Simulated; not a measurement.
# HfNi2Sn, PBE0: a self-consistent calculation at fixed positions

Program: an electronic-structure code (development build), plane waves with its own PAW datasets. The cell is strained, with displaced atoms. It was generated, and needn't be a real material.

## Input

Lengths are in Å, energies in eV and positions fractional. Keys for the starting density, mixing and convergence are left out.

```yaml
crystal:
  lattice:
    - [-0.001796, 3.060094, 3.094065]
    - [3.08629, -0.011474, 3.103742]
    - [3.072515, 3.055997, 0.002302]
  atoms:
    - { symbol: Hf, position: [0.585884, 0.52444, 0.459545] }
    - { symbol: Ni, position: [0.255305, 0.279286, 0.2335], spin: 2.0 }
    - { symbol: Ni, position: [0.741657, 0.749181, 0.739738], spin: 2.0 }
    - { symbol: Sn, position: [0.038046, 0.87591, 0.010196] }
kpoints:
  mp_grid: { grid: [3, 3, 3], shift: [0, 0, 0] }
magnetization:
  spin_polarized: true
scf:
  occupations: { method: fermi_dirac }
hamiltonian:
  pseudopotentials: { kind: paw }
  xc: pbe0
basis:
  ecutwfc: 420
```

## Result

The hybrid ran on the mesh above. Its free energy and density were then corrected to a 5×5×5 mesh, by adding the change that a PBE run showed between the two meshes.

- Free energy: -33421.8281 eV per cell, -8355.4570 eV per atom (its zero depends on the PAW datasets)
- Valence electrons: 76
- k-points at the start of the run: 14
- Spin: collinear, with every site's spin moment under 0.01 μB

Electrons near each atom are the smooth valence density's integral over a sphere (radii in Å: Hf 1.40, Ni 1.38, Sn 1.40). The spheres may overlap, only waves up to 11 Å⁻¹ are summed, and the values aren't ionic charges.

| Atom | Electrons |
|---|---|
| Hf 1 | 24.34 |
| Ni 2 | 18.29 |
| Ni 3 | 18.15 |
| Sn 4 | 12.96 |

Long-wave Fourier components of the smooth valence density, as the integral over the cell of the density times exp(-iG·r), in electrons:

| h k l | d, Å | Re | Im |
|---|---|---|---|
| 0 1 0 | 3.571 | -15.2 | 9.81 |
| 1 0 0 | 3.556 | -8.66 | 7.68 |
| 1 1 1 | 3.553 | -5.59 | 12.5 |
| 0 0 1 | 3.549 | -8.68 | -5.39 |
| 1 1 0 | 3.098 | -6.78 | -4.82 |
| 0 1 1 | 3.080 | -3.83 | 7.47 |
| 1 0 1 | 3.064 | -2.75 | -10.1 |
| 1 2 1 | 2.188 | 34.9 | -3.85 |
| 0 1 -1 | 2.181 | 38.1 | -4.86 |
| 1 0 -1 | 2.180 | 37.5 | -12.1 |
| 1 -1 0 | 2.178 | 37.8 | -7.65 |
| 2 1 1 | 2.176 | 35.2 | -9.30 |
| 1 1 2 | 2.167 | 40.5 | 1.86 |
| 1 2 0 | 1.869 | -1.70 | 12.2 |

This state isn't known to be the ground state.
